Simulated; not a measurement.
# Ti6C4Al2, r2SCAN +U: a self-consistent calculation at fixed positions

Program: an electronic-structure code (development build), plane waves with its own PAW datasets. The cell is strained, with displaced atoms. It was generated, and needn't be a real material.

## Input

Lengths are in Å, energies in eV and positions fractional. Keys for the starting density, mixing and convergence are left out.

```yaml
crystal:
  lattice:
    - [1.48738, 2.573968, 0.00176]
    - [-1.488688, 2.574724, 0.000313]
    - [0.008821, 0.007295, 18.121907]
  atoms:
    - { symbol: Ti, position: [0.038802, 0.990801, 0.985277], spin: 1.0 }
    - { symbol: Ti, position: [0.996152, 0.998586, 0.497395], spin: -1.0 }
    - { symbol: C, position: [0.251312, 0.417543, 0.561651] }
    - { symbol: C, position: [0.64156, 0.633943, 0.070086] }
    - { symbol: C, position: [0.301752, 0.358369, 0.93074] }
    - { symbol: C, position: [0.659373, 0.642479, 0.439744] }
    - { symbol: Ti, position: [0.35327, 0.251984, 0.126506], spin: -1.0 }
    - { symbol: Ti, position: [0.612712, 0.755443, 0.619421], spin: -1.0 }
    - { symbol: Ti, position: [0.34851, 0.371001, 0.367324], spin: 1.0 }
    - { symbol: Ti, position: [0.69634, 0.712022, 0.877987], spin: 1.0 }
    - { symbol: Al, position: [0.951791, 0.076085, 0.246751] }
    - { symbol: Al, position: [0.983058, 0.976977, 0.75071] }
kpoints:
  mp_grid: { grid: [7, 7, 1], shift: [0.0, 0.0, 0.0] }
magnetization:
  spin_polarized: true
scf:
  occupations: { method: fermi_dirac }
hamiltonian:
  pseudopotentials: { kind: paw }
  xc: r2scan
  hubbard:
    sites: [{ species: Ti, l: d, u_eff: 6.08 }]
    projectors: all-electron-ortho-atomic
basis:
  ecutwfc: 500
```

## Result

- Free energy: -17084.7222 eV per cell, -1423.7269 eV per atom (its zero depends on the PAW datasets)
- Energy extrapolated to zero smearing: -17084.6873 eV per cell
- Valence electrons: 94
- k-points at the start of the run: 25
- Spin: collinear
- Total spin moment of the cell: about 1.0 μB

Electrons near each atom are the smooth valence density's integral over a sphere (radii in Å: Ti 1.40, C 1.06, Al 1.40). The spheres may overlap, only waves up to 11 Å⁻¹ are summed, and the values aren't ionic charges. The spin moments are the program's own, from other spheres that don't overlap.

| Atom | Electrons | Spin moment, μB |
|---|---|---|
| Ti 1 | 12.02 | 0.00 |
| Ti 2 | 12.24 | -0.01 |
| C 3 | 4.40 | 0.10 |
| C 4 | 4.17 | 0.01 |
| C 5 | 4.63 | -0.06 |
| C 6 | 4.29 | -0.09 |
| Ti 7 | 11.61 | -0.01 |
| Ti 8 | 11.61 | -0.52 |
| Ti 9 | 11.29 | 0.73 |
| Ti 10 | 11.97 | 0.43 |
| Al 11 | 2.32 | -0.03 |
| Al 12 | 2.14 | 0.03 |

Long-wave Fourier components of the smooth valence density, as its integral over the cell times exp(-iG·r), in electrons:

| h k l | d, Å | Re | Im |
|---|---|---|---|
| 0 0 1 | 18.122 | 0.05 | -0.02 |
| 0 0 2 | 9.061 | 27.4 | 2.26 |
| 0 0 3 | 6.041 | -1.28 | 4.87 |
| 0 0 4 | 4.530 | -17.0 | 2.09 |
| 0 0 5 | 3.624 | -3.06 | 6.22 |
| 0 0 6 | 3.020 | 4.68 | 4.86 |
| 0 0 7 | 2.589 | -2.05 | -0.46 |
| 0 1 0 | 2.577 | 1.44 | 2.50 |
| 1 0 0 | 2.576 | -4.62 | -2.10 |
| 1 1 0 | 2.574 | -6.00 | 0.60 |
| 0 1 -1 | 2.552 | 16.3 | -4.53 |
| 0 1 1 | 2.551 | -12.2 | 0.86 |
| 1 0 1 | 2.551 | -10.3 | 1.31 |
| 1 0 -1 | 2.550 | 12.0 | -2.36 |

This state isn't known to be the ground state.
